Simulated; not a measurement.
# I6Cs2Pt, PBE: a self-consistent calculation at fixed positions

Program: an electronic-structure code (development build), plane waves with its own PAW datasets. The cell is strained, with displaced atoms. It was generated, and needn't be a real material.

## Input

Lengths are in Å, energies in eV and positions fractional. Keys for the starting density, mixing and convergence are left out.

```yaml
crystal:
  lattice:
    - [-0.08904, 5.834195, 5.527539]
    - [5.668711, -0.098522, 5.53702]
    - [5.442465, 5.617431, 0.127725]
  atoms:
    - { symbol: I, position: [0.231714, 0.254662, 0.751649] }
    - { symbol: I, position: [0.776912, 0.730325, 0.253735] }
    - { symbol: I, position: [0.760049, 0.278095, 0.221606] }
    - { symbol: I, position: [0.201162, 0.762663, 0.774219] }
    - { symbol: I, position: [0.246873, 0.748993, 0.214798] }
    - { symbol: I, position: [0.737301, 0.257171, 0.773338] }
    - { symbol: Cs, position: [0.256753, 0.229372, 0.246141] }
    - { symbol: Cs, position: [0.739233, 0.771419, 0.75794] }
    - { symbol: Pt, position: [0.99849, 0.029154, 0.994751] }
kpoints:
  mp_grid: { grid: [3, 3, 3], shift: [0.5, 0.0, 0.0] }
magnetization:
  spin_polarized: false
scf:
  occupations: { method: fermi_dirac }
  lower_state_search: "off"
hamiltonian:
  pseudopotentials: { kind: paw }
  xc: pbe
basis:
  ecutwfc: 420
```

## Result

- Free energy: -68948.6128 eV per cell, -7660.9570 eV per atom (its zero depends on the PAW datasets)
- Energy extrapolated to zero smearing: -68948.5902 eV per cell
- Valence electrons: 138
- k-points at the start of the run: 14
- Spin: not polarised

Electrons near each atom are the smooth valence density's integral over a sphere (radii in Å: I 1.40, Cs 1.40, Pt 1.40). The spheres may overlap, only waves up to 11 Å⁻¹ are summed, and the values aren't ionic charges.

| Atom | Electrons |
|---|---|
| I 1 | 15.16 |
| I 2 | 15.07 |
| I 3 | 15.10 |
| I 4 | 15.08 |
| I 5 | 15.08 |
| I 6 | 15.07 |
| Cs 7 | 6.69 |
| Cs 8 | 6.69 |
| Pt 9 | 16.94 |

Long-wave Fourier components of the smooth valence density, as the integral over the cell of the density times exp(-iG·r), in electrons:

| h k l | d, Å | Re | Im |
|---|---|---|---|
| 0 1 0 | 6.602 | 13.1 | -2.77 |
| 1 0 0 | 6.582 | 24.1 | 0.69 |
| 1 1 1 | 6.459 | 19.7 | -1.82 |
| 0 0 1 | 6.261 | 26.4 | 0.78 |
| 1 0 1 | 5.767 | 31.4 | 0.80 |
| 0 1 1 | 5.592 | 31.0 | 2.53 |
| 1 1 0 | 5.466 | 30.3 | -2.65 |
| 1 -1 0 | 4.132 | -2.27 | -7.02 |
| 2 1 1 | 4.012 | -2.51 | -0.89 |
| 1 2 1 | 3.960 | -3.64 | -1.41 |
| 0 1 -1 | 3.924 | -3.19 | -6.31 |
| 1 1 2 | 3.907 | -0.93 | -4.79 |
| 1 0 -1 | 3.860 | -1.33 | -2.02 |
| 2 0 1 | 3.518 | 21.1 | 0.98 |

This state isn't known to be the ground state.
